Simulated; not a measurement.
# Se4In4Br4, PBE: a self-consistent calculation at fixed positions

Program: an electronic-structure code (development build), plane waves with its own PAW datasets. The cell is a slab in vacuum. It was generated, and needn't be a real material.

## Input

Lengths are in Å, energies in eV and positions fractional. Keys for the starting density, mixing and convergence are left out.

```yaml
crystal:
  lattice:
    - [7.049077, 0.0, 0.0]
    - [0.031408, 7.302082, 0.0]
    - [0.0, 0.0, 22.01479964]
  atoms:
    - { symbol: Se, position: [0.879879, 0.172746, 0.39504418] }
    - { symbol: Se, position: [0.143186, 0.681112, 0.59704589] }
    - { symbol: Se, position: [0.373279, 0.904804, 0.42931712] }
    - { symbol: Se, position: [0.624701, 0.397201, 0.56100008] }
    - { symbol: In, position: [0.296037, 0.372521, 0.6138961] }
    - { symbol: In, position: [0.705993, 0.807875, 0.3861039] }
    - { symbol: In, position: [0.479503, 0.74711, 0.53995333] }
    - { symbol: In, position: [0.537367, 0.201966, 0.45388273] }
    - { symbol: Br, position: [0.096355, 0.182377, 0.54132766] }
    - { symbol: Br, position: [0.930158, 0.64399, 0.43461755] }
    - { symbol: Br, position: [0.669099, 0.956453, 0.60096013] }
    - { symbol: Br, position: [0.340046, 0.380812, 0.3895342] }
kpoints:
  mp_grid: { grid: [3, 3, 1], shift: [0.5, 0.5, 0.0] }
magnetization:
  spin_polarized: false
scf:
  occupations: { method: fermi_dirac, width: 0.0273 }
  lower_state_search: "off"
hamiltonian:
  pseudopotentials: { kind: paw }
  xc: pbe
efield:
  axis: 3
  dipole_correction: true
  amplitude: 0.042
basis:
  ecutwfc: 420
```

## Result

- Free energy: -55403.7736 eV per cell, -4616.9811 eV per atom (its zero depends on the PAW datasets)
- Energy extrapolated to zero smearing: -55403.7736 eV per cell
- Valence electrons: 144
- k-points at the start of the run: 5
- Spin: not polarised

Electrons near each atom are the smooth valence density's integral over a sphere (radii in Å: Se 1.40, In 1.40, Br 1.40). The spheres may overlap, only waves up to 11 Å⁻¹ are summed, and the values aren't ionic charges.

| Atom | Electrons |
|---|---|
| Se 1 | 14.77 |
| Se 2 | 14.90 |
| Se 3 | 14.96 |
| Se 4 | 14.90 |
| In 5 | 11.44 |
| In 6 | 11.52 |
| In 7 | 11.40 |
| In 8 | 11.51 |
| Br 9 | 6.03 |
| Br 10 | 6.18 |
| Br 11 | 6.09 |
| Br 12 | 6.14 |

Long-wave Fourier components of the smooth valence density, as the integral over the cell of the density times exp(-iG·r), in electrons:

| h k l | d, Å | Re | Im |
|---|---|---|---|
| 0 0 1 | 22.015 | -123 | -3.32 |
| 0 0 2 | 11.007 | 68.0 | 4.26 |
| 0 0 3 | 7.338 | -4.56 | -1.99 |
| 0 1 0 | 7.302 | 0.62 | -0.57 |
| 1 0 0 | 7.049 | -25.2 | -1.06 |
| 0 1 1 | 6.931 | -3.92 | -17.5 |
| 0 1 -1 | 6.931 | 2.22 | 18.4 |
| 1 0 1 | 6.713 | 39.4 | -0.24 |
| 1 0 -1 | 6.713 | 8.86 | 1.94 |
| 0 1 2 | 6.085 | 6.48 | 29.3 |
| 0 1 -2 | 6.085 | -3.86 | -30.0 |
| 1 0 2 | 5.936 | -42.9 | 1.32 |
| 1 0 -2 | 5.936 | 0.88 | -1.87 |
| 0 0 4 | 5.504 | -43.2 | -2.35 |

This state isn't known to be the ground state.
